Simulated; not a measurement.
# Mg7F16, r2SCAN: a self-consistent calculation at fixed positions

Program: an electronic-structure code (development build), plane waves with its own PAW datasets. The cell is a crystal's, with a point defect. It was generated, and needn't be a real material.

## Input

Lengths are in Å, energies in eV and positions fractional. Keys for the starting density, mixing and convergence are left out.

```yaml
crystal:
  lattice:
    - [4.61993437, 4.61993437, 0.0]
    - [-4.61993437, 4.61993437, 0.0]
    - [0.0, 0.0, 6.09831337]
  atoms:
    - { symbol: Mg, position: [0.0, 0.0, 0.5] }
    - { symbol: Mg, position: [0.5, 0.5, 0.0] }
    - { symbol: Mg, position: [0.5, 0.5, 0.5] }
    - { symbol: Mg, position: [0.5, 0.0, 0.25] }
    - { symbol: Mg, position: [0.5, 0.0, 0.75] }
    - { symbol: Mg, position: [0.0, 0.5, 0.25] }
    - { symbol: Mg, position: [0.0, 0.5, 0.75] }
    - { symbol: F, position: [0.304, 0.0, 0.0], spin: 0.1667 }
    - { symbol: F, position: [0.304, 0.0, 0.5] }
    - { symbol: F, position: [0.804, 0.5, 0.0] }
    - { symbol: F, position: [0.804, 0.5, 0.5] }
    - { symbol: F, position: [0.696, 0.0, 0.0], spin: 0.1667 }
    - { symbol: F, position: [0.696, 0.0, 0.5] }
    - { symbol: F, position: [0.196, 0.5, 0.0] }
    - { symbol: F, position: [0.196, 0.5, 0.5] }
    - { symbol: F, position: [0.5, 0.696, 0.25] }
    - { symbol: F, position: [0.5, 0.696, 0.75] }
    - { symbol: F, position: [0.0, 0.196, 0.25], spin: 0.1667 }
    - { symbol: F, position: [0.0, 0.196, 0.75], spin: 0.1667 }
    - { symbol: F, position: [0.5, 0.304, 0.25] }
    - { symbol: F, position: [0.5, 0.304, 0.75] }
    - { symbol: F, position: [0.0, 0.804, 0.25], spin: 0.1667 }
    - { symbol: F, position: [0.0, 0.804, 0.75], spin: 0.1667 }
kpoints:
  mp_grid: { grid: [3, 3, 3], shift: [0.0, 0.0, 0.0] }
magnetization:
  spin_polarized: true
scf:
  occupations: { method: fermi_dirac, width: 0.0227 }
hamiltonian:
  pseudopotentials: { kind: paw }
  xc: r2scan
basis:
  ecutwfc: 500
total_charge: -1
```

## Result

- Free energy: -26470.7996 eV per cell, -1150.9043 eV per atom (its zero depends on the PAW datasets)
- Energy extrapolated to zero smearing: -26470.7914 eV per cell
- Valence electrons: 183
- k-points at the start of the run: 8
- Spin: collinear
- Total spin moment of the cell: about 1.0 μB

Electrons near each atom are the smooth valence density's integral over a sphere (radii in Å: Mg 1.40, F 0.96). The spheres may overlap, only waves up to 11 Å⁻¹ are summed, and the values aren't ionic charges. The spin moments are the program's own, from other spheres that don't overlap.

| Atom | Electrons | Spin moment, μB |
|---|---|---|
| Mg 1 | 9.87 | 0.00 |
| Mg 2 | 9.89 | 0.00 |
| Mg 3 | 9.89 | 0.00 |
| Mg 4 | 9.89 | 0.00 |
| Mg 5 | 9.89 | 0.00 |
| Mg 6 | 9.89 | 0.00 |
| Mg 7 | 9.89 | 0.00 |
| F 8 | 6.68 | 0.21 |
| F 9 | 6.82 | 0.00 |
| F 10 | 6.82 | 0.00 |
| F 11 | 6.82 | 0.01 |
| F 12 | 6.68 | 0.21 |
| F 13 | 6.82 | 0.00 |
| F 14 | 6.82 | 0.00 |
| F 15 | 6.82 | 0.01 |
| F 16 | 6.82 | 0.00 |
| F 17 | 6.82 | 0.00 |
| F 18 | 6.72 | 0.14 |
| F 19 | 6.72 | 0.14 |
| F 20 | 6.82 | 0.00 |
| F 21 | 6.82 | 0.00 |
| F 22 | 6.72 | 0.14 |
| F 23 | 6.72 | 0.14 |

Long-wave Fourier components of the smooth valence density, as its integral over the cell times exp(-iG·r), in electrons:

| h k l | d, Å | Re | Im |
|---|---|---|---|
| 0 1 0 | 6.534 | -8.76 | 0.00 |
| 1 0 0 | 6.534 | -8.64 | 0.00 |
| 0 0 1 | 6.098 | -8.67 | 0.00 |
| 1 1 0 | 4.620 | -8.14 | 0.00 |
| 1 -1 0 | 4.620 | -8.14 | 0.00 |
| 0 1 1 | 4.458 | -8.11 | 0.00 |
| 0 1 -1 | 4.458 | -8.11 | 0.00 |
| 1 0 1 | 4.458 | -8.05 | 0.00 |
| 1 0 -1 | 4.458 | -8.05 | 0.00 |
| 1 1 1 | 3.683 | -7.61 | 0.00 |
| 1 1 -1 | 3.683 | -7.61 | 0.00 |
| 1 -1 1 | 3.683 | -7.61 | 0.00 |
| 1 -1 -1 | 3.683 | -7.61 | 0.00 |
| 0 2 0 | 3.267 | 61.2 | 0.00 |

This state isn't known to be the ground state.
